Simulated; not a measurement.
# Sr3OV, PBE0: a self-consistent calculation at fixed positions

Program: an electronic-structure code (development build), plane waves with its own PAW datasets. The cell is a known structure type with other elements put in, at an estimated volume. It was generated, and needn't be a real material.

## Input

Lengths are in Å, energies in eV and positions fractional. Keys for the starting density, mixing and convergence are left out.

```yaml
crystal:
  lattice:
    - [4.943499, 0.0, 0.0]
    - [0.0, 4.943499, 0.0]
    - [0.0, 0.0, 4.943499]
  atoms:
    - { symbol: Sr, position: [0.0, 0.5, 0.5], spin: 0.0 }
    - { symbol: Sr, position: [0.5, 0.0, 0.5], spin: 0.0 }
    - { symbol: Sr, position: [0.5, 0.5, 0.0], spin: 0.0 }
    - { symbol: O, position: [0.5, 0.5, 0.5], spin: 0.0 }
    - { symbol: V, position: [0.0, 0.0, 0.0], spin: 2.0 }
kpoints:
  mp_grid: { grid: [4, 4, 4], shift: [0, 0, 0] }
magnetization:
  spin_polarized: true
scf:
  occupations: { method: cold, width: 0.1064 }
hamiltonian:
  pseudopotentials: { kind: paw }
  xc: pbe0
basis:
  ecutwfc: 420
```

## Result

- Free energy: -14119.0162 eV per cell, -2823.8032 eV per atom (its zero depends on the PAW datasets)
- Energy extrapolated to zero smearing: -14119.0157 eV per cell
- Valence electrons: 49
- k-points at the start of the run: 10
- Spin: collinear
- Total spin moment of the cell: about 5.0 μB

Electrons near each atom are the smooth valence density's integral over a sphere (radii in Å: Sr 1.40, O 0.95, V 1.40). The spheres may overlap, only waves up to 11 Å⁻¹ are summed, and the values aren't ionic charges. The spin moments are the program's own, from other spheres that don't overlap.

| Atom | Electrons | Spin moment, μB |
|---|---|---|
| Sr 1 | 8.16 | 0.05 |
| Sr 2 | 8.16 | 0.05 |
| Sr 3 | 8.16 | 0.05 |
| O 4 | 5.73 | 0.02 |
| V 5 | 11.82 | 3.58 |

Long-wave Fourier components of the smooth valence density, as its integral over the cell times exp(-iG·r), in electrons:

| h k l | d, Å | Re | Im |
|---|---|---|---|
| 0 0 1 | 4.944 | -1.72 | 0.00 |
| 0 1 0 | 4.944 | -1.72 | 0.00 |
| 1 0 0 | 4.944 | -1.72 | 0.00 |
| 0 1 1 | 3.496 | 8.74 | 0.00 |
| 0 1 -1 | 3.496 | 8.74 | 0.00 |
| 1 0 1 | 3.496 | 8.74 | 0.00 |
| 1 0 -1 | 3.496 | 8.74 | 0.00 |
| 1 1 0 | 3.496 | 8.74 | 0.00 |
| 1 -1 0 | 3.496 | 8.74 | 0.00 |
| 1 1 1 | 2.854 | 16.5 | 0.00 |
| 1 1 -1 | 2.854 | 16.5 | 0.00 |
| 1 -1 1 | 2.854 | 16.5 | 0.00 |
| 1 -1 -1 | 2.854 | 16.5 | 0.00 |
| 0 0 2 | 2.472 | 22.0 | 0.00 |

A later search on this cell and these settings reached a state 13 meV per atom lower, so the state above isn't the ground state. A hybrid can settle in a wrong state on a partly filled d or f shell, so these values are doubtful.
